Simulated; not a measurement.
# V2Y2F8, r2SCAN: a self-consistent calculation at fixed positions

Program: an electronic-structure code (development build), plane waves with its own PAW datasets. The cell is a known structure type with other elements put in, at an estimated volume. It was generated, and needn't be a real material.

## Input

Lengths are in Å, energies in eV and positions fractional. Keys for the starting density, mixing and convergence are left out.

```yaml
crystal:
  lattice:
    - [-3.741416, 3.741416, 3.304039]
    - [3.741416, -3.741416, 3.304039]
    - [3.741416, 3.741416, -3.304039]
  atoms:
    - { symbol: V, position: [0.5, 0.5, 0.0] }
    - { symbol: V, position: [0.25, 0.75, 0.5] }
    - { symbol: "Y", position: [0.0, 0.0, 0.0] }
    - { symbol: "Y", position: [0.75, 0.25, 0.5] }
    - { symbol: F, position: [0.54, 0.35, 0.19] }
    - { symbol: F, position: [0.1, 0.41, 0.31] }
    - { symbol: F, position: [0.16, 0.35, 0.81] }
    - { symbol: F, position: [0.1, 0.79, 0.69] }
    - { symbol: F, position: [0.21, 0.9, 0.31] }
    - { symbol: F, position: [0.65, 0.46, 0.81] }
    - { symbol: F, position: [0.59, 0.9, 0.69] }
    - { symbol: F, position: [0.65, 0.84, 0.19] }
kpoints:
  mp_grid: { grid: [4, 4, 4], shift: [0.0, 0.0, 0.0] }
magnetization:
  spin_polarized: false
scf:
  occupations: { method: fermi_dirac }
  lower_state_search: "off"
hamiltonian:
  pseudopotentials: { kind: paw }
  xc: r2scan
basis:
  ecutwfc: 500
```

## Result

- Free energy: -20035.7703 eV per cell, -1669.6475 eV per atom (its zero depends on the PAW datasets)
- Energy extrapolated to zero smearing: -20035.6150 eV per cell
- Valence electrons: 104
- k-points at the start of the run: 13
- Spin: not polarised

Electrons near each atom are the smooth valence density's integral over a sphere (radii in Å: V 1.40, Y 1.40, F 0.96). The spheres may overlap, only waves up to 11 Å⁻¹ are summed, and the values aren't ionic charges.

| Atom | Electrons |
|---|---|
| V 1 | 14.69 |
| V 2 | 14.69 |
| Y 3 | 8.78 |
| Y 4 | 8.78 |
| F 5 | 6.83 |
| F 6 | 6.83 |
| F 7 | 6.83 |
| F 8 | 6.83 |
| F 9 | 6.83 |
| F 10 | 6.83 |
| F 11 | 6.83 |
| F 12 | 6.83 |

Long-wave Fourier components of the smooth valence density, as its integral over the cell times exp(-iG·r), in electrons:

| h k l | d, Å | Re | Im |
|---|---|---|---|
| 0 1 0 | 4.953 | -6.60 | 6.60 |
| 0 1 -1 | 4.953 | -6.60 | -6.60 |
| 1 0 0 | 4.953 | -6.60 | -6.60 |
| 1 0 -1 | 4.953 | -6.60 | 6.60 |
| 1 -1 1 | 3.741 | 38.4 | 0.00 |
| 1 -1 -1 | 3.741 | 38.4 | 0.00 |
| 0 1 1 | 2.985 | -10.6 | -10.6 |
| 0 1 -2 | 2.985 | -10.6 | 10.6 |
| 1 0 1 | 2.985 | -10.6 | 10.6 |
| 1 0 -2 | 2.985 | -10.6 | -10.6 |
| 1 -2 0 | 2.985 | -10.6 | 10.6 |
| 1 -2 1 | 2.985 | -10.6 | -10.6 |
| 2 -1 0 | 2.985 | -10.6 | 10.6 |
| 2 -1 -1 | 2.985 | -10.6 | -10.6 |

This state isn't known to be the ground state.
